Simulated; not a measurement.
# Te2Hf, PBE: a self-consistent calculation at fixed positions

Program: an electronic-structure code (development build), plane waves with its own PAW datasets. The cell is a known structure type with other elements put in, then strained and with its atoms displaced. It was generated, and needn't be a real material.

## Input

Lengths are in Å, energies in eV and positions fractional. Keys for the starting density, mixing and convergence are left out.

```yaml
crystal:
  lattice:
    - [5.144303, -0.044229, -0.001465]
    - [-2.610456, 4.538347, 0.021309]
    - [-0.001052, 0.017055, 3.588134]
  atoms:
    - { symbol: Te, position: [0.311545, 0.65611, 0.484425] }
    - { symbol: Te, position: [0.664205, 0.364401, 0.542486] }
    - { symbol: Hf, position: [0.93089, 0.951778, 0.065823] }
kpoints:
  mp_grid: { grid: [4, 4, 5], shift: [0.5, 0.5, 0.5] }
magnetization:
  spin_polarized: false
scf:
  occupations: { method: fermi_dirac }
  lower_state_search: "off"
hamiltonian:
  pseudopotentials: { kind: paw }
  xc: pbe
basis:
  ecutwfc: 420
```

## Result

- Free energy: -29680.2139 eV per cell, -9893.4046 eV per atom (its zero depends on the PAW datasets)
- Energy extrapolated to zero smearing: -29680.1745 eV per cell
- Valence electrons: 58
- k-points at the start of the run: 40
- Spin: not polarised

Electrons near each atom are the smooth valence density's integral over a sphere (radii in Å: Te 1.40, Hf 1.40). The spheres may overlap, only waves up to 11 Å⁻¹ are summed, and the values aren't ionic charges.

| Atom | Electrons |
|---|---|
| Te 1 | 14.09 |
| Te 2 | 14.09 |
| Hf 3 | 23.62 |

Long-wave Fourier components of the smooth valence density, as its integral over the cell times exp(-iG·r), in electrons:

| h k l | d, Å | Re | Im |
|---|---|---|---|
| 0 1 0 | 4.516 | 5.26 | 7.34 |
| 1 -1 0 | 4.503 | 10.3 | 1.25 |
| 1 0 0 | 4.437 | 8.20 | 8.06 |
| 0 0 1 | 3.588 | -3.61 | -5.93 |
| 0 1 1 | 2.822 | 29.4 | -3.75 |
| 1 -1 -1 | 2.813 | 18.7 | 9.61 |
| 1 -1 1 | 2.799 | 26.2 | -4.02 |
| 0 1 -1 | 2.796 | 20.3 | 11.0 |
| 1 0 1 | 2.796 | 21.2 | 0.32 |
| 1 0 -1 | 2.784 | 21.1 | 14.0 |
| 1 -2 0 | 2.618 | 31.3 | 0.57 |
| 1 1 0 | 2.579 | 27.4 | 10.7 |
| 2 -1 0 | 2.572 | 28.9 | 11.8 |
| 0 2 0 | 2.258 | 7.78 | 8.40 |

This state isn't known to be the ground state.
